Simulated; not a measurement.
# RbCd4Se3, Hartree-Fock: a self-consistent calculation at fixed positions

Program: an electronic-structure code (development build), plane waves with its own PAW datasets. The cell is a known structure type with other elements put in, then strained and with its atoms displaced. It was generated, and needn't be a real material.

## Input

Lengths are in Å, energies in eV and positions fractional. Keys for the starting density, mixing and convergence are left out.

```yaml
crystal:
  lattice:
    - [4.646215, -0.004211, 0.001961]
    - [-2.326754, 4.009427, 0.001322]
    - [-2.318928, 1.345195, 12.784466]
  atoms:
    - { symbol: Rb, position: [0.498191, 0.460542, 0.494112] }
    - { symbol: Cd, position: [0.086061, 0.901959, 0.271518] }
    - { symbol: Cd, position: [0.92351, 0.138099, 0.727273] }
    - { symbol: Cd, position: [0.31489, 0.721092, 0.908169] }
    - { symbol: Cd, position: [0.711514, 0.341338, 0.103843] }
    - { symbol: Se, position: [0.221317, 0.796384, 0.715683] }
    - { symbol: Se, position: [0.709721, 0.213953, 0.325579] }
    - { symbol: Se, position: [0.966492, 0.998296, 0.990494] }
kpoints:
  mp_grid: { grid: [3, 3, 1], shift: [0, 0, 0] }
magnetization:
  spin_polarized: false
scf:
  occupations: { method: fermi_dirac, width: 0.0291 }
hamiltonian:
  pseudopotentials: { kind: paw }
  xc: hf
basis:
  ecutwfc: 420
```

## Result

The hybrid ran on the mesh above. Its free energy and density were then corrected to a 5×5×2 mesh, by adding the change that a PBE run showed between the two meshes.

- Free energy: -52305.5631 eV per cell, -6538.1954 eV per atom (its zero depends on the PAW datasets)
- Valence electrons: 137
- k-points at the start of the run: 5
- Spin: not polarised

Electrons near each atom are the smooth valence density's integral over a sphere (radii in Å: Rb 1.40, Cd 1.40, Se 1.40). The spheres may overlap, only waves up to 11 Å⁻¹ are summed, and the values aren't ionic charges.

| Atom | Electrons |
|---|---|
| Rb 1 | 7.48 |
| Cd 2 | 18.63 |
| Cd 3 | 18.67 |
| Cd 4 | 18.65 |
| Cd 5 | 18.55 |
| Se 6 | 15.18 |
| Se 7 | 15.13 |
| Se 8 | 15.01 |

Long-wave Fourier components of the smooth valence density, as its integral over the cell times exp(-iG·r), in electrons:

| h k l | d, Å | Re | Im |
|---|---|---|---|
| 0 0 1 | 12.785 | 23.0 | 0.74 |
| 0 0 2 | 6.392 | -22.7 | 6.86 |
| 0 0 3 | 4.262 | 32.5 | -5.80 |
| 1 -1 -1 | 4.001 | 30.5 | 5.66 |
| 1 0 0 | 3.995 | 23.3 | 2.48 |
| 0 1 0 | 3.985 | 25.4 | -2.17 |
| 1 -1 0 | 3.937 | -20.1 | -6.59 |
| 1 0 -1 | 3.930 | -18.0 | -5.52 |
| 0 1 1 | 3.924 | -14.9 | 10.4 |
| 1 -1 -2 | 3.709 | 30.1 | 10.7 |
| 1 0 1 | 3.706 | 30.9 | 5.07 |
| 0 1 -1 | 3.696 | 21.3 | 4.38 |
| 1 -1 1 | 3.563 | -38.9 | 0.59 |
| 1 0 -2 | 3.556 | -37.2 | 10.2 |

This state isn't known to be the ground state.
